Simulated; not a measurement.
# GeCu2Se4Cd, r2SCAN: a self-consistent calculation at fixed positions

Program: an electronic-structure code (development build), plane waves with its own PAW datasets. The cell is disordered. It was generated, and needn't be a real material.

## Input

Lengths are in Å, energies in eV and positions fractional. Keys for the starting density, mixing and convergence are left out.

```yaml
crystal:
  lattice:
    - [5.482671, -0.311895, -0.784584]
    - [0.482579, 6.704331, 0.175041]
    - [-0.116935, 0.248287, 5.476322]
  atoms:
    - { symbol: Ge, position: [0.670182, 0.973612, 0.974365] }
    - { symbol: Cu, position: [0.075783, 0.074424, 0.706484] }
    - { symbol: Cu, position: [0.583605, 0.318722, 0.247096] }
    - { symbol: Se, position: [0.650506, 0.725765, 0.42264] }
    - { symbol: Se, position: [0.214347, 0.960956, 0.239947] }
    - { symbol: Se, position: [0.396028, 0.629839, 0.851612] }
    - { symbol: Se, position: [0.874084, 0.457432, 0.855951] }
    - { symbol: Cd, position: [0.106307, 0.478188, 0.391947] }
kpoints:
  mp_grid: { grid: [4, 3, 4], shift: [0.0, 0.5, 0.5] }
magnetization:
  spin_polarized: false
scf:
  occupations: { method: fermi_dirac }
  lower_state_search: "off"
hamiltonian:
  pseudopotentials: { kind: paw }
  xc: r2scan
basis:
  ecutwfc: 500
```

## Result

- Free energy: -47741.6488 eV per cell, -5967.7061 eV per atom (its zero depends on the PAW datasets)
- Energy extrapolated to zero smearing: -47741.5682 eV per cell
- Valence electrons: 136
- k-points at the start of the run: 24
- Spin: not polarised

Electrons near each atom are the smooth valence density's integral over a sphere (radii in Å: Ge 1.40, Cu 1.40, Se 1.40, Cd 1.40). The spheres may overlap, only waves up to 11 Å⁻¹ are summed, and the values aren't ionic charges.

| Atom | Electrons |
|---|---|
| Ge 1 | 12.40 |
| Cu 2 | 17.94 |
| Cu 3 | 17.96 |
| Se 4 | 14.74 |
| Se 5 | 14.75 |
| Se 6 | 14.76 |
| Se 7 | 14.74 |
| Cd 8 | 18.51 |

Long-wave Fourier components of the smooth valence density, as its integral over the cell times exp(-iG·r), in electrons:

| h k l | d, Å | Re | Im |
|---|---|---|---|
| 0 1 0 | 6.706 | -9.19 | 0.19 |
| 1 0 0 | 5.470 | 1.89 | -0.23 |
| 0 0 1 | 5.394 | -0.37 | -7.86 |
| 0 1 1 | 4.360 | 3.58 | 1.67 |
| 1 1 0 | 4.287 | 5.33 | -21.0 |
| 1 0 -1 | 4.206 | -11.9 | -8.47 |
| 1 -1 0 | 4.192 | 1.45 | 5.01 |
| 0 1 -1 | 4.062 | 13.7 | -6.54 |
| 1 -1 -1 | 3.627 | 9.84 | -11.5 |
| 1 0 1 | 3.557 | -12.6 | 28.1 |
| 1 1 -1 | 3.502 | -6.93 | -1.53 |
| 0 2 0 | 3.353 | 31.0 | 2.83 |
| 1 1 1 | 3.227 | 30.9 | 11.0 |
| 1 -1 1 | 3.063 | -36.7 | 9.02 |

This state isn't known to be the ground state.
